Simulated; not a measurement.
# Co4Dy2, r2SCAN: a self-consistent calculation at fixed positions

Program: an electronic-structure code (development build), plane waves with its own PAW datasets. The cell is strained, with displaced atoms. It was generated, and needn't be a real material.

## Input

Lengths are in Å, energies in eV and positions fractional. Keys for the starting density, mixing and convergence are left out.

```yaml
crystal:
  lattice:
    - [0.046944, 3.54935, 3.453001]
    - [3.581647, -0.087796, 3.587741]
    - [3.466307, 3.568749, 0.027544]
  atoms:
    - { symbol: Co, position: [0.647707, 0.636966, 0.614765], spin: 3.0 }
    - { symbol: Co, position: [0.094257, 0.640237, 0.634489], spin: -3.0 }
    - { symbol: Co, position: [0.621971, 0.610832, 0.133577], spin: 3.0 }
    - { symbol: Co, position: [0.646959, 0.125891, 0.624557], spin: -3.0 }
    - { symbol: Dy, position: [0.983468, 0.01502, 0.980018], spin: 5.0 }
    - { symbol: Dy, position: [0.262555, 0.221757, 0.239011], spin: -5.0 }
kpoints:
  mp_grid: { grid: [5, 4, 5], shift: [0.0, 0.0, 0.0] }
magnetization:
  spin_polarized: true
scf:
  occupations: { method: tetrahedron }
hamiltonian:
  pseudopotentials: { kind: paw }
  xc: r2scan
basis:
  ecutwfc: 500
```

## Result

- Free energy: -41762.6931 eV per cell, -6960.4489 eV per atom (its zero depends on the PAW datasets)
- Valence electrons: 108
- k-points at the start of the run: 51
- Spin: collinear
- Total spin moment of the cell: about 6.0 μB

Electrons near each atom are the smooth valence density's integral over a sphere (radii in Å: Co 1.39, Dy 1.40). The spheres may overlap, only waves up to 11 Å⁻¹ are summed, and the values aren't ionic charges. The spin moments are the program's own, from other spheres that don't overlap.

| Atom | Electrons | Spin moment, μB |
|---|---|---|
| Co 1 | 16.91 | -1.45 |
| Co 2 | 16.93 | -1.63 |
| Co 3 | 16.89 | -1.52 |
| Co 4 | 16.96 | -1.18 |
| Dy 5 | 18.02 | 5.19 |
| Dy 6 | 18.02 | 5.20 |

Long-wave Fourier components of the smooth valence density, as its integral over the cell times exp(-iG·r), in electrons:

| h k l | d, Å | Re | Im |
|---|---|---|---|
| 0 1 0 | 4.213 | -1.57 | 4.57 |
| 1 1 1 | 4.079 | -6.79 | -4.39 |
| 0 0 1 | 4.032 | -4.86 | 6.47 |
| 1 0 0 | 4.003 | -1.89 | 11.4 |
| 1 0 1 | 3.601 | -4.65 | 3.37 |
| 1 1 0 | 3.503 | -0.76 | -1.04 |
| 0 1 1 | 3.497 | -2.26 | -2.78 |
| 0 1 -1 | 2.549 | 21.6 | -4.77 |
| 1 2 1 | 2.534 | 21.4 | 9.39 |
| 1 -1 0 | 2.532 | 21.7 | -3.93 |
| 1 1 2 | 2.486 | 20.7 | 4.48 |
| 2 1 1 | 2.475 | 21.3 | 1.89 |
| 1 0 -1 | 2.420 | 20.8 | -9.18 |
| 1 -1 1 | 2.199 | 21.4 | -20.8 |

This state isn't known to be the ground state. An open f shell has many self-consistent states, and a run often ends in a higher one.
